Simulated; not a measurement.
# GdPb3, PBE: a self-consistent calculation at fixed positions

Program: an electronic-structure code (development build), plane waves with its own PAW datasets. The cell is strained, with displaced atoms. It was generated, and needn't be a real material.

## Input

Lengths are in Å, energies in eV and positions fractional. Keys for the starting density, mixing and convergence are left out.

```yaml
crystal:
  lattice:
    - [4.834296, 0.023174, 0.010425]
    - [0.023174, 4.807965, -0.008403]
    - [0.010425, -0.008403, 4.810374]
  atoms:
    - { symbol: Gd, position: [0.010016, 0.911235, 0.960534] }
    - { symbol: Pb, position: [0.010017, 0.397701, 0.490348] }
    - { symbol: Pb, position: [0.498841, 0.994601, 0.437562] }
    - { symbol: Pb, position: [0.509237, 0.459344, 0.977377] }
kpoints:
  mp_grid: { grid: [4, 4, 4], shift: [0.5, 0.0, 0.5] }
magnetization:
  spin_polarized: true
scf:
  occupations: { method: fermi_dirac, width: 0.1087 }
hamiltonian:
  pseudopotentials: { kind: paw }
  xc: pbe
basis:
  ecutwfc: 420
```

## Result

- Free energy: -45052.5149 eV per cell, -11263.1287 eV per atom (its zero depends on the PAW datasets)
- Energy extrapolated to zero smearing: -45052.4478 eV per cell
- Valence electrons: 60
- k-points at the start of the run: 32
- Spin: collinear
- Total spin moment of the cell: about 6.9 μB

Electrons near each atom are the smooth valence density's integral over a sphere (radii in Å: Gd 1.40, Pb 1.40). The spheres may overlap, only waves up to 11 Å⁻¹ are summed, and the values aren't ionic charges. The spin moments are the program's own, from other spheres that don't overlap.

| Atom | Electrons | Spin moment, μB |
|---|---|---|
| Gd 1 | 15.72 | 6.85 |
| Pb 2 | 12.11 | -0.01 |
| Pb 3 | 12.11 | -0.01 |
| Pb 4 | 12.09 | -0.01 |

Long-wave Fourier components of the smooth valence density, as the integral over the cell of the density times exp(-iG·r), in electrons:

| h k l | d, Å | Re | Im |
|---|---|---|---|
| 1 0 0 | 4.834 | 3.32 | -1.01 |
| 0 0 1 | 4.810 | 3.64 | 0.23 |
| 0 1 0 | 4.808 | 3.68 | -1.29 |
| 1 1 0 | 3.425 | 2.83 | 2.12 |
| 1 0 1 | 3.417 | 2.17 | 4.71 |
| 0 1 -1 | 3.406 | 1.63 | 10.1 |
| 1 0 -1 | 3.402 | 2.06 | -3.96 |
| 0 1 1 | 3.394 | -1.11 | 6.93 |
| 1 -1 0 | 3.393 | 2.43 | -3.54 |
| 1 1 1 | 2.791 | 25.5 | 15.9 |
| 1 1 -1 | 2.789 | 28.8 | 3.81 |
| 1 -1 1 | 2.780 | 27.7 | -6.38 |
| 1 -1 -1 | 2.765 | 23.5 | -17.9 |
| 2 0 0 | 2.417 | 25.4 | -2.36 |

This state isn't known to be the ground state.
